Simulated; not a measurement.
# Se2HoRb, r2SCAN with spin-orbit coupling: a self-consistent calculation at fixed positions

Program: an electronic-structure code (development build), plane waves with its own PAW datasets. The cell matches entry 4318776 of the Crystallography Open Database, at 0.981 times its volume per atom.

## Input

Lengths are in Å, energies in eV and positions fractional. Keys for the starting density, mixing and convergence are left out.

```yaml
crystal:
  lattice:
    - [2.079892, 3.602478, 0.0]
    - [-2.079892, 3.602478, 0.0]
    - [-2.079892, 1.200823, 7.832942]
  atoms:
    - { symbol: Se, position: [0.23239, 0.53522, 0.69717] }
    - { symbol: Se, position: [0.76761, 0.46478, 0.30283] }
    - { symbol: Ho, position: [0.5, 0.0, 0.5], spin: 4, spin_axis: [0.5, 0.86603, 0.0] }
    - { symbol: Rb, position: [0.0, 0.0, 0.0] }
kpoints:
  mp_grid: { grid: [5, 5, 3], shift: [0.0, 0.0, 0.0] }
magnetization:
  noncollinear: true
  spin_orbit: true
scf:
  occupations: { method: gaussian, width: 0.1762 }
hamiltonian:
  pseudopotentials: { kind: paw_fr }
  xc: r2scan
basis:
  ecutwfc: 500
```

## Result

- Free energy: -25542.4898 eV per cell, -6385.6225 eV per atom (its zero depends on the PAW datasets)
- Energy extrapolated to zero smearing: -25542.4898 eV per cell
- Valence electrons: 62
- k-points at the start of the run: 38
- Spin: spinor wavefunctions
- Total spin moment of the cell: about (2.0, 3.4, 0.0) μB

Electrons near each atom are the smooth valence density's integral over a sphere (radii in Å: Se 1.40, Ho 1.40, Rb 1.40). The spheres may overlap, only waves up to 11 Å⁻¹ are summed, and the values aren't ionic charges. The spin moments are the program's own, under a smooth weight round each atom that overlaps its neighbours', so an atom can show some of a neighbour's spin and they needn't add up to the total.

| Atom | Electrons | Spin moment (x, y, z), μB |
|---|---|---|
| Se 1 | 15.17 | 0.01, 0.01, 0.00 |
| Se 2 | 15.17 | 0.01, 0.01, 0.00 |
| Ho 3 | 18.71 | 1.88, 3.26, 0.00 |
| Rb 4 | 7.49 | 0.00, 0.00, 0.00 |

Long-wave Fourier components of the smooth valence density, as its integral over the cell times exp(-iG·r), in electrons:

| h k l | d, Å | Re | Im |
|---|---|---|---|
| 0 0 1 | 7.833 | -21.3 | 0.00 |
| 0 0 2 | 3.917 | 0.98 | 0.00 |
| 0 1 1 | 3.561 | -7.07 | 0.00 |
| 1 0 0 | 3.561 | -7.07 | 0.00 |
| 1 1 0 | 3.561 | -7.07 | 0.00 |
| 0 1 0 | 3.444 | -3.80 | 0.00 |
| 1 0 -1 | 3.444 | -3.80 | 0.00 |
| 1 1 1 | 3.444 | -3.80 | 0.00 |
| 1 1 -1 | 3.071 | 38.1 | 0.00 |
| 0 1 2 | 3.071 | 38.1 | 0.00 |
| 1 0 1 | 3.071 | 38.1 | 0.00 |
| 0 1 -1 | 2.859 | 2.10 | 0.00 |
| 1 0 -2 | 2.859 | 2.10 | 0.00 |
| 1 1 2 | 2.859 | 2.10 | 0.00 |

This state isn't known to be the ground state. An open f shell has many self-consistent states, and a run often ends in a higher one.
